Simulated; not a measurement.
# Se4Bi4Br4As, r2SCAN: a self-consistent calculation at fixed positions

Program: an electronic-structure code (development build), plane waves with its own PAW datasets. The cell is a crystal's, with a point defect. It was generated, and needn't be a real material.

## Input

Lengths are in Å, energies in eV and positions fractional. Keys for the starting density, mixing and convergence are left out.

```yaml
crystal:
  lattice:
    - [8.190066, 0.009922, 0.001712]
    - [0.005115, 4.22199, 0.001456]
    - [0.002208, 0.003642, 10.558795]
  atoms:
    - { symbol: Se, position: [0.806805, 0.228776, 0.944617] }
    - { symbol: Se, position: [0.683884, 0.779969, 0.46009] }
    - { symbol: Se, position: [0.317129, 0.264231, 0.547036] }
    - { symbol: Se, position: [0.17796, 0.731167, 0.038652] }
    - { symbol: Bi, position: [0.138692, 0.24936, 0.867937] }
    - { symbol: Bi, position: [0.356662, 0.750407, 0.370391] }
    - { symbol: Bi, position: [0.64678, 0.248677, 0.637213] }
    - { symbol: Bi, position: [0.862971, 0.744689, 0.130736] }
    - { symbol: Br, position: [0.518535, 0.246954, 0.192795] }
    - { symbol: Br, position: [0.972537, 0.76438, 0.694326] }
    - { symbol: Br, position: [0.042147, 0.252513, 0.29973] }
    - { symbol: Br, position: [0.476453, 0.749777, 0.810301] }
    - { symbol: As, position: [0.938347, 0.361174, 0.50328] }
kpoints:
  mp_grid: { grid: [3, 4, 2], shift: [0.5, 0.0, 0.5] }
magnetization:
  spin_polarized: false
scf:
  occupations: { method: cold, width: 0.1268 }
  lower_state_search: "off"
hamiltonian:
  pseudopotentials: { kind: paw }
  xc: r2scan
basis:
  ecutwfc: 500
```

## Result

- Free energy: -87596.5400 eV per cell, -6738.1954 eV per atom (its zero depends on the PAW datasets)
- Energy extrapolated to zero smearing: -87596.5401 eV per cell
- Valence electrons: 167
- k-points at the start of the run: 12
- Spin: not polarised

Electrons near each atom are the smooth valence density's integral over a sphere (radii in Å: Se 1.40, Bi 1.40, Br 1.40, As 1.40). The spheres may overlap, only waves up to 11 Å⁻¹ are summed, and the values aren't ionic charges.

| Atom | Electrons |
|---|---|
| Se 1 | 14.91 |
| Se 2 | 15.01 |
| Se 3 | 14.97 |
| Se 4 | 15.01 |
| Bi 5 | 12.62 |
| Bi 6 | 12.62 |
| Bi 7 | 12.67 |
| Bi 8 | 12.61 |
| Br 9 | 6.06 |
| Br 10 | 6.12 |
| Br 11 | 6.18 |
| Br 12 | 6.07 |
| As 13 | 13.97 |

Long-wave Fourier components of the smooth valence density, as its integral over the cell times exp(-iG·r), in electrons:

| h k l | d, Å | Re | Im |
|---|---|---|---|
| 0 0 1 | 10.559 | -13.9 | 2.97 |
| 1 0 0 | 8.190 | 13.1 | 5.24 |
| 1 0 1 | 6.473 | 21.0 | -4.62 |
| 1 0 -1 | 6.470 | 25.8 | -5.09 |
| 0 0 2 | 5.279 | 39.2 | 0.70 |
| 1 0 2 | 4.438 | 20.0 | 3.39 |
| 1 0 -2 | 4.436 | 1.64 | 4.54 |
| 0 1 0 | 4.222 | -5.99 | -9.22 |
| 2 0 0 | 4.095 | -18.2 | 6.39 |
| 0 1 1 | 3.921 | 33.6 | 9.46 |
| 0 1 -1 | 3.919 | -21.6 | 8.43 |
| 2 0 1 | 3.818 | 5.74 | -11.7 |
| 2 0 -1 | 3.817 | -19.2 | -7.99 |
| 1 1 0 | 3.756 | -3.89 | -3.63 |

This state isn't known to be the ground state.
